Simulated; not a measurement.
# Fe2O2Br2, a composed functional: a self-consistent calculation at fixed positions

Program: an electronic-structure code (development build), plane waves with its own PAW datasets. The cell is a known structure type with other elements put in, at an estimated volume. It was generated, and needn't be a real material.

## Input

Lengths are in Å, energies in eV and positions fractional. Keys for the starting density, mixing and convergence are left out.

```yaml
crystal:
  lattice:
    - [3.75278201, 0.0, 0.0]
    - [0.0, 3.45549232, 0.0]
    - [0.0, 0.0, 8.45193359]
  atoms:
    - { symbol: Fe, position: [0.25, 0.75, 0.1108] }
    - { symbol: Fe, position: [0.75, 0.25, 0.8892] }
    - { symbol: O, position: [0.25, 0.25, 0.945] }
    - { symbol: O, position: [0.75, 0.75, 0.055] }
    - { symbol: Br, position: [0.25, 0.25, 0.328] }
    - { symbol: Br, position: [0.75, 0.75, 0.672] }
kpoints:
  mp_grid: { grid: [3, 4, 1], shift: [0, 0, 0] }
magnetization:
  spin_polarized: false
scf:
  occupations: { method: fermi_dirac, width: 0.0102 }
hamiltonian:
  pseudopotentials: { kind: paw }
  xc: { exchange: pbe, correlation: pbe, exx: { coeff: 0.215 } }
basis:
  ecutwfc: 420
```

## Result

The hybrid ran on the mesh above. Its free energy and density were then corrected to a 5×5×2 mesh, by adding the change that a PBE run showed between the two meshes.

- Free energy: -15659.2390 eV per cell, -2609.8732 eV per atom (its zero depends on the PAW datasets)
- Valence electrons: 58
- k-points at the start of the run: 6
- Spin: not polarised

Electrons near each atom are the smooth valence density's integral over a sphere (radii in Å: Fe 1.40, O 0.95, Br 1.40). The spheres may overlap, only waves up to 11 Å⁻¹ are summed, and the values aren't ionic charges.

| Atom | Electrons |
|---|---|
| Fe 1 | 15.68 |
| Fe 2 | 15.68 |
| O 3 | 5.64 |
| O 4 | 5.64 |
| Br 5 | 6.03 |
| Br 6 | 6.03 |

Long-wave Fourier components of the smooth valence density, as its integral over the cell times exp(-iG·r), in electrons:

| h k l | d, Å | Re | Im |
|---|---|---|---|
| 0 0 1 | 8.452 | 28.2 | 0.00 |
| 0 0 2 | 4.226 | 7.58 | 0.00 |
| 1 0 1 | 3.430 | -18.4 | 0.00 |
| 1 0 -1 | 3.430 | 18.4 | 0.00 |
| 0 1 1 | 3.199 | 12.4 | 0.00 |
| 0 1 -1 | 3.199 | -12.4 | 0.00 |
| 0 0 3 | 2.817 | -1.50 | 0.00 |
| 1 0 2 | 2.806 | -12.0 | 0.00 |
| 1 0 -2 | 2.806 | 12.0 | 0.00 |
| 0 1 2 | 2.675 | 29.6 | 0.00 |
| 0 1 -2 | 2.675 | -29.6 | 0.00 |
| 1 1 0 | 2.542 | 8.69 | 0.00 |
| 1 -1 0 | 2.542 | -8.69 | 0.00 |
| 1 1 1 | 2.434 | 9.67 | 0.00 |

This state isn't known to be the ground state.
